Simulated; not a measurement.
# O6La2V2, PBE +U: a self-consistent calculation at fixed positions

Program: an electronic-structure code (development build), plane waves with its own PAW datasets. The cell matches entry 4124856 of the Crystallography Open Database, at 1.017 times its volume per atom.

## Input

Lengths are in Å, energies in eV and positions fractional. Keys for the starting density, mixing and convergence are left out.

```yaml
crystal:
  lattice:
    - [3.93233, 0.0, 3.93233]
    - [0.0, 3.93233, 0.0]
    - [3.93233, 0.0, -3.93233]
  atoms:
    - { symbol: O, position: [0.25, 0.5, 0.25], spin: 0.0 }
    - { symbol: O, position: [0.75, 0.5, 0.75], spin: 0.0 }
    - { symbol: O, position: [0.25, 0.5, 0.75], spin: 0.0 }
    - { symbol: O, position: [0.75, 0.5, 0.25], spin: 0.0 }
    - { symbol: O, position: [0.0, 0.0, 0.5], spin: 0.0 }
    - { symbol: O, position: [0.5, 0.0, 0.0], spin: 0.0 }
    - { symbol: La, position: [0.0, 0.0, 0.0], spin: 0.0 }
    - { symbol: La, position: [0.5, 0.0, 0.5], spin: 0.0 }
    - { symbol: V, position: [0.0, 0.5, 0.5], spin: 2.0 }
    - { symbol: V, position: [0.5, 0.5, 0.0], spin: -2.0 }
kpoints:
  mp_grid: { grid: [3, 5, 3], shift: [0.0, 0.5, 0.0] }
magnetization:
  spin_polarized: true
scf:
  occupations: { method: fermi_dirac }
hamiltonian:
  pseudopotentials: { kind: paw }
  xc: pbe
  hubbard:
    projectors: all-electron-ortho-atomic
    sites: [{ species: V, l: d, u: 2.38, j: 0.85 }]
    double_counting: amf
basis:
  ecutwfc: 420
```

## Result

- Free energy: -21744.3256 eV per cell, -2174.4326 eV per atom (its zero depends on the PAW datasets)
- Energy extrapolated to zero smearing: -21744.3034 eV per cell
- Valence electrons: 84
- k-points at the start of the run: 23 (the crystal's symmetry wasn't imposed)
- Spin: collinear
- Total spin moment of the cell: about 0.0 μB

Electrons near each atom are the smooth valence density's integral over a sphere (radii in Å: O 0.95, La 1.40, V 1.40). The spheres may overlap, only waves up to 11 Å⁻¹ are summed, and the values aren't ionic charges. The spin moments are the program's own, from other spheres that don't overlap.

| Atom | Electrons | Spin moment, μB |
|---|---|---|
| O 1 | 5.72 | 0.00 |
| O 2 | 5.72 | 0.00 |
| O 3 | 5.72 | 0.00 |
| O 4 | 5.72 | 0.00 |
| O 5 | 5.73 | 0.03 |
| O 6 | 5.73 | -0.03 |
| La 7 | 8.09 | 0.00 |
| La 8 | 8.09 | 0.00 |
| V 9 | 13.24 | 1.21 |
| V 10 | 13.24 | -1.21 |

Long-wave Fourier components of the smooth valence density, as the integral over the cell of the density times exp(-iG·r), in electrons:

| h k l | d, Å | Re | Im |
|---|---|---|---|
| 0 1 0 | 3.932 | -18.1 | 0.00 |
| 1 0 1 | 3.932 | -18.2 | 0.00 |
| 1 0 -1 | 3.932 | -18.2 | 0.00 |
| 0 1 1 | 3.211 | 0.04 | 0.00 |
| 0 1 -1 | 3.211 | -0.04 | 0.00 |
| 0 0 2 | 2.781 | 14.2 | 0.00 |
| 1 1 1 | 2.781 | 14.1 | 0.00 |
| 1 1 -1 | 2.781 | 14.1 | 0.00 |
| 1 -1 1 | 2.781 | 14.1 | 0.00 |
| 1 -1 -1 | 2.781 | 14.1 | 0.00 |
| 2 0 0 | 2.781 | 14.0 | 0.00 |
| 0 1 2 | 2.270 | 12.6 | 0.00 |
| 0 1 -2 | 2.270 | 12.6 | 0.00 |
| 2 1 0 | 2.270 | 12.6 | 0.00 |

This state isn't known to be the ground state.
